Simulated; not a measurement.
# EuAg4Sb2Nb2Cr4, PBE: a self-consistent calculation at fixed positions

Program: an electronic-structure code (development build), plane waves with its own PAW datasets. The cell is a stack of two films. It was generated, and needn't be a real material.

## Input

Lengths are in Å, energies in eV and positions fractional. Keys for the starting density, mixing and convergence are left out.

```yaml
crystal:
  lattice:
    - [4.835514, 0.025872, 0.006915]
    - [2.44016, 4.25356, -0.011146]
    - [0.017973, -0.043825, 13.018337]
  atoms:
    - { symbol: Eu, position: [0.222987, 0.62932, 0.071401] }
    - { symbol: Ag, position: [0.229231, 0.68638, 0.334215] }
    - { symbol: Ag, position: [0.845452, 0.340814, 0.419737] }
    - { symbol: Ag, position: [0.498398, 0.969067, 0.286141] }
    - { symbol: Ag, position: [0.546512, 0.949995, 0.505026] }
    - { symbol: Sb, position: [0.18981, 0.673535, 0.541877] }
    - { symbol: Sb, position: [0.81146, 0.317265, 0.234016] }
    - { symbol: Nb, position: [0.207873, 0.72662, 0.824955] }
    - { symbol: Nb, position: [0.554021, 0.01383, 0.935221] }
    - { symbol: Cr, position: [0.777859, 0.144395, 0.719764] }
    - { symbol: Cr, position: [0.916346, 0.315456, 0.868257] }
    - { symbol: Cr, position: [0.749681, 0.652516, 0.694054] }
    - { symbol: Cr, position: [0.209622, 0.254312, 0.691659] }
kpoints:
  mp_grid: { grid: [4, 4, 2], shift: [0.5, 0.0, 0.5] }
magnetization:
  spin_polarized: false
scf:
  occupations: { method: fermi_dirac }
  lower_state_search: "off"
hamiltonian:
  pseudopotentials: { kind: paw }
  xc: pbe
basis:
  ecutwfc: 420
```

## Result

- Free energy: -74700.2791 eV per cell, -5746.1753 eV per atom (its zero depends on the PAW datasets)
- Energy extrapolated to zero smearing: -74699.6778 eV per cell
- Valence electrons: 205
- k-points at the start of the run: 16
- Spin: not polarised

Electrons near each atom are the smooth valence density's integral over a sphere (radii in Å: Eu 1.40, Ag 1.40, Sb 1.40, Nb 1.40, Cr 1.40). The spheres may overlap, only waves up to 11 Å⁻¹ are summed, and the values aren't ionic charges.

| Atom | Electrons |
|---|---|
| Eu 1 | 14.71 |
| Ag 2 | 18.23 |
| Ag 3 | 18.16 |
| Ag 4 | 18.16 |
| Ag 5 | 18.16 |
| Sb 6 | 13.14 |
| Sb 7 | 13.25 |
| Nb 8 | 11.32 |
| Nb 9 | 11.10 |
| Cr 10 | 13.72 |
| Cr 11 | 13.44 |
| Cr 12 | 13.72 |
| Cr 13 | 13.73 |

Long-wave Fourier components of the smooth valence density, as its integral over the cell times exp(-iG·r), in electrons:

| h k l | d, Å | Re | Im |
|---|---|---|---|
| 0 0 1 | 13.018 | -31.8 | 4.98 |
| 0 0 2 | 6.509 | -20.9 | 23.9 |
| 0 0 3 | 4.339 | 11.4 | -1.69 |
| 0 1 0 | 4.240 | 0.53 | 4.44 |
| 1 1 0 | 4.220 | 2.42 | -7.14 |
| 1 0 0 | 4.181 | -0.47 | 0.96 |
| 0 1 -1 | 4.040 | -15.2 | -6.13 |
| 0 1 1 | 4.024 | 5.18 | -3.55 |
| 1 1 -1 | 4.015 | 11.6 | 21.5 |
| 1 1 1 | 4.013 | 7.04 | -4.12 |
| 1 0 1 | 3.988 | -2.01 | 7.94 |
| 1 0 -1 | 3.974 | 14.4 | -21.6 |
| 0 1 -2 | 3.564 | -5.57 | 9.95 |
| 1 1 -2 | 3.542 | -22.3 | 3.20 |

This state isn't known to be the ground state.
